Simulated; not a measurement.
# SrS2Bi2, r2SCAN: a self-consistent calculation at fixed positions

Program: an electronic-structure code (development build), plane waves with its own PAW datasets. The cell is a known structure type with other elements put in, then strained and with its atoms displaced. It was generated, and needn't be a real material.

## Input

Lengths are in Å, energies in eV and positions fractional. Keys for the starting density, mixing and convergence are left out.

```yaml
crystal:
  lattice:
    - [4.854171, -0.037532, 0.016028]
    - [-2.45959, 4.135969, -0.011479]
    - [0.025961, -0.006481, 7.722948]
  atoms:
    - { symbol: Sr, position: [0.006488, 0.034138, 0.969217] }
    - { symbol: S, position: [0.350564, 0.692429, 0.63933] }
    - { symbol: S, position: [0.649045, 0.280185, 0.339803] }
    - { symbol: Bi, position: [0.272108, 0.6466, 0.270869] }
    - { symbol: Bi, position: [0.663895, 0.34621, 0.752775] }
kpoints:
  mp_grid: { grid: [4, 5, 3], shift: [0.0, 0.0, 0.0] }
magnetization:
  spin_polarized: false
scf:
  occupations: { method: gaussian, width: 0.0351 }
  lower_state_search: "off"
hamiltonian:
  pseudopotentials: { kind: paw }
  xc: r2scan
basis:
  ecutwfc: 500
```

## Result

- Free energy: -30189.1937 eV per cell, -6037.8387 eV per atom (its zero depends on the PAW datasets)
- Energy extrapolated to zero smearing: -30189.1926 eV per cell
- Valence electrons: 52
- k-points at the start of the run: 31
- Spin: not polarised

Electrons near each atom are the smooth valence density's integral over a sphere (radii in Å: Sr 1.40, S 1.32, Bi 1.40). The spheres may overlap, only waves up to 11 Å⁻¹ are summed, and the values aren't ionic charges.

| Atom | Electrons |
|---|---|
| Sr 1 | 8.02 |
| S 2 | 5.11 |
| S 3 | 5.20 |
| Bi 4 | 12.78 |
| Bi 5 | 12.84 |

Long-wave Fourier components of the smooth valence density, as its integral over the cell times exp(-iG·r), in electrons:

| h k l | d, Å | Re | Im |
|---|---|---|---|
| 0 0 1 | 7.723 | 0.56 | 1.38 |
| 1 -1 0 | 4.210 | -10.4 | -0.72 |
| 1 0 0 | 4.153 | -5.32 | -1.57 |
| 0 1 0 | 4.117 | -8.30 | -1.91 |
| 0 0 2 | 3.861 | -16.1 | 4.85 |
| 1 -1 1 | 3.707 | 19.5 | 3.75 |
| 1 -1 -1 | 3.686 | -2.12 | -4.93 |
| 1 0 1 | 3.665 | -4.95 | -0.94 |
| 1 0 -1 | 3.650 | 20.7 | 3.67 |
| 0 1 -1 | 3.635 | -3.05 | -3.50 |
| 0 1 1 | 3.631 | 17.1 | -1.56 |
| 1 -1 2 | 2.855 | 15.1 | 2.72 |
| 1 -1 -2 | 2.836 | 10.9 | 2.74 |
| 1 0 2 | 2.835 | 7.83 | 1.47 |

This state isn't known to be the ground state.
